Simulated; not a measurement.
# Cu4Ce2O8Pt6, a composed functional: a self-consistent calculation at fixed positions

Program: an electronic-structure code (development build), plane waves with its own PAW datasets. The cell is a stack of two films. It was generated, and needn't be a real material.

## Input

Lengths are in Å, energies in eV and positions fractional. Keys for the starting density, mixing and convergence are left out.

```yaml
crystal:
  lattice:
    - [4.881606, -0.002835, 0.000835]
    - [-1.990819, -5.097718, 0.002799]
    - [0.002558, -0.009221, 14.956218]
  atoms:
    - { symbol: Cu, position: [0.132945, 0.216711, 0.271933] }
    - { symbol: Cu, position: [0.841375, 0.645383, 0.094531] }
    - { symbol: Cu, position: [0.465918, 0.836771, 0.031269] }
    - { symbol: Cu, position: [0.724933, 0.390332, 0.229457] }
    - { symbol: Ce, position: [0.450328, 0.812672, 0.218912] }
    - { symbol: Ce, position: [0.167522, 0.255566, 0.085627] }
    - { symbol: O, position: [0.988993, 0.961891, 0.422879] }
    - { symbol: O, position: [0.495729, 0.45498, 0.74213] }
    - { symbol: O, position: [0.227567, 0.707232, 0.58666] }
    - { symbol: O, position: [0.740617, 0.22165, 0.900676] }
    - { symbol: O, position: [0.747235, 0.210001, 0.590473] }
    - { symbol: O, position: [0.239648, 0.708402, 0.899038] }
    - { symbol: O, position: [0.493872, 0.465411, 0.419138] }
    - { symbol: O, position: [0.978549, 0.966983, 0.744444] }
    - { symbol: Pt, position: [0.478519, 0.967337, 0.421895] }
    - { symbol: Pt, position: [0.986116, 0.456784, 0.747775] }
    - { symbol: Pt, position: [0.726525, 0.712609, 0.580003] }
    - { symbol: Pt, position: [0.254624, 0.216105, 0.896671] }
    - { symbol: Pt, position: [0.980212, 0.467134, 0.425173] }
    - { symbol: Pt, position: [0.478651, 0.952794, 0.746914] }
kpoints:
  mp_grid: { grid: [4, 4, 2], shift: [0.0, 0.0, 0.0] }
magnetization:
  spin_polarized: false
scf:
  occupations: { method: fermi_dirac }
  lower_state_search: "off"
hamiltonian:
  pseudopotentials: { kind: paw }
  xc: { exchange: b88, correlation: pbe }
total_charge: -1
basis:
  ecutwfc: 420
```

## Result

- Free energy: -119621.6720 eV per cell, -5981.0836 eV per atom (its zero depends on the PAW datasets)
- Energy extrapolated to zero smearing: -119621.0914 eV per cell
- Valence electrons: 257
- k-points at the start of the run: 20
- Spin: not polarised

Electrons near each atom are the smooth valence density's integral over a sphere (radii in Å: Cu 1.40, Ce 1.40, O 0.95, Pt 1.40). The spheres may overlap, only waves up to 11 Å⁻¹ are summed, and the values aren't ionic charges.

| Atom | Electrons |
|---|---|
| Cu 1 | 18.35 |
| Cu 2 | 18.42 |
| Cu 3 | 18.33 |
| Cu 4 | 18.42 |
| Ce 5 | 9.31 |
| Ce 6 | 9.36 |
| O 7 | 5.31 |
| O 8 | 5.29 |
| O 9 | 5.28 |
| O 10 | 5.31 |
| O 11 | 5.22 |
| O 12 | 5.29 |
| O 13 | 5.30 |
| O 14 | 5.29 |
| Pt 15 | 16.50 |
| Pt 16 | 16.36 |
| Pt 17 | 16.31 |
| Pt 18 | 16.51 |
| Pt 19 | 16.46 |
| Pt 20 | 16.37 |

Long-wave Fourier components of the smooth valence density, as its integral over the cell times exp(-iG·r), in electrons:

| h k l | d, Å | Re | Im |
|---|---|---|---|
| 0 0 1 | 14.956 | 1.18 | -10.9 |
| 0 0 2 | 7.478 | -13.2 | 1.14 |
| 0 1 0 | 5.099 | -9.25 | -0.30 |
| 0 0 3 | 4.985 | -4.44 | -26.5 |
| 0 1 1 | 4.828 | -8.22 | 7.63 |
| 0 1 -1 | 4.824 | 15.1 | -13.4 |
| 1 0 0 | 4.548 | -3.88 | 5.47 |
| 1 0 1 | 4.352 | -0.14 | -22.7 |
| 1 0 -1 | 4.351 | -15.1 | -11.1 |
| 1 -1 0 | 4.245 | -25.8 | 1.91 |
| 0 1 2 | 4.215 | 48.2 | 52.2 |
| 0 1 -2 | 4.210 | -30.0 | 23.0 |
| 1 -1 -1 | 4.085 | 16.1 | 8.71 |
| 1 -1 1 | 4.084 | 1.28 | -12.8 |

This state isn't known to be the ground state.
